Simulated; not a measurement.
# Nd2S2Ru, a composed functional: a self-consistent calculation at fixed positions

Program: an electronic-structure code (development build), plane waves with its own PAW datasets. The cell is a known structure type with other elements put in, at an estimated volume. It was generated, and needn't be a real material.

## Input

Lengths are in Å, energies in eV and positions fractional. Keys for the starting density, mixing and convergence are left out.

```yaml
crystal:
  lattice:
    - [4.399941, 0.0, 0.0]
    - [-2.199971, 3.810464, 0.0]
    - [0.0, 0.0, 7.343796]
  atoms:
    - { symbol: Nd, position: [0.3333, 0.6667, 0.26589], spin: 3.0 }
    - { symbol: Nd, position: [0.6667, 0.3333, 0.73411], spin: 3.0 }
    - { symbol: S, position: [0.3333, 0.6667, 0.63633] }
    - { symbol: S, position: [0.6667, 0.3333, 0.36367] }
    - { symbol: Ru, position: [0.0, 0.0, 0.0], spin: -2.0 }
kpoints:
  mp_grid: { grid: [3, 3, 1], shift: [0, 0, 0] }
magnetization:
  spin_polarized: true
scf:
  occupations: { method: fermi_dirac, width: 0.0209 }
hamiltonian:
  pseudopotentials: { kind: paw }
  xc: { preset: r2scan0, exx: 0.093 }
basis:
  ecutwfc: 500
```

## Result

The hybrid ran on the mesh above. Its free energy and density were then corrected to a 5×5×3 mesh, by adding the change that an r2SCAN run showed between the two meshes.

- Free energy: -22395.7668 eV per cell, -4479.1534 eV per atom (its zero depends on the PAW datasets)
- Valence electrons: 56
- Spin: collinear
- Total spin moment of the cell: about 4.0 μB

Electrons near each atom are the smooth valence density's integral over a sphere (radii in Å: Nd 1.40, S 1.32, Ru 1.40). The spheres may overlap, only waves up to 11 Å⁻¹ are summed, and the values aren't ionic charges. The spin moments are the program's own, from other spheres that don't overlap.

| Atom | Electrons | Spin moment, μB |
|---|---|---|
| Nd 1 | 11.58 | 3.00 |
| Nd 2 | 11.58 | 3.00 |
| S 3 | 5.59 | -0.07 |
| S 4 | 5.59 | -0.07 |
| Ru 5 | 14.86 | -1.98 |

Long-wave Fourier components of the smooth valence density, as its integral over the cell times exp(-iG·r), in electrons:

| h k l | d, Å | Re | Im |
|---|---|---|---|
| 0 0 1 | 7.344 | 5.30 | 0.00 |
| 0 1 0 | 3.811 | -0.52 | 0.00 |
| 1 0 0 | 3.811 | -0.52 | 0.00 |
| 1 -1 0 | 3.811 | -0.53 | 0.00 |
| 0 0 2 | 3.672 | -5.61 | 0.00 |
| 0 1 1 | 3.382 | 22.2 | 0.00 |
| 0 1 -1 | 3.382 | 4.98 | 0.00 |
| 1 0 1 | 3.382 | 4.98 | 0.00 |
| 1 0 -1 | 3.382 | 22.2 | 0.00 |
| 1 -1 1 | 3.382 | 22.2 | 0.00 |
| 1 -1 -1 | 3.382 | 4.98 | 0.00 |
| 0 1 2 | 2.644 | 15.9 | 0.00 |
| 0 1 -2 | 2.644 | 12.5 | 0.00 |
| 1 0 2 | 2.644 | 12.5 | 0.00 |

This state isn't known to be the ground state. A hybrid can settle in a wrong state on a partly filled d or f shell, so these values are doubtful.
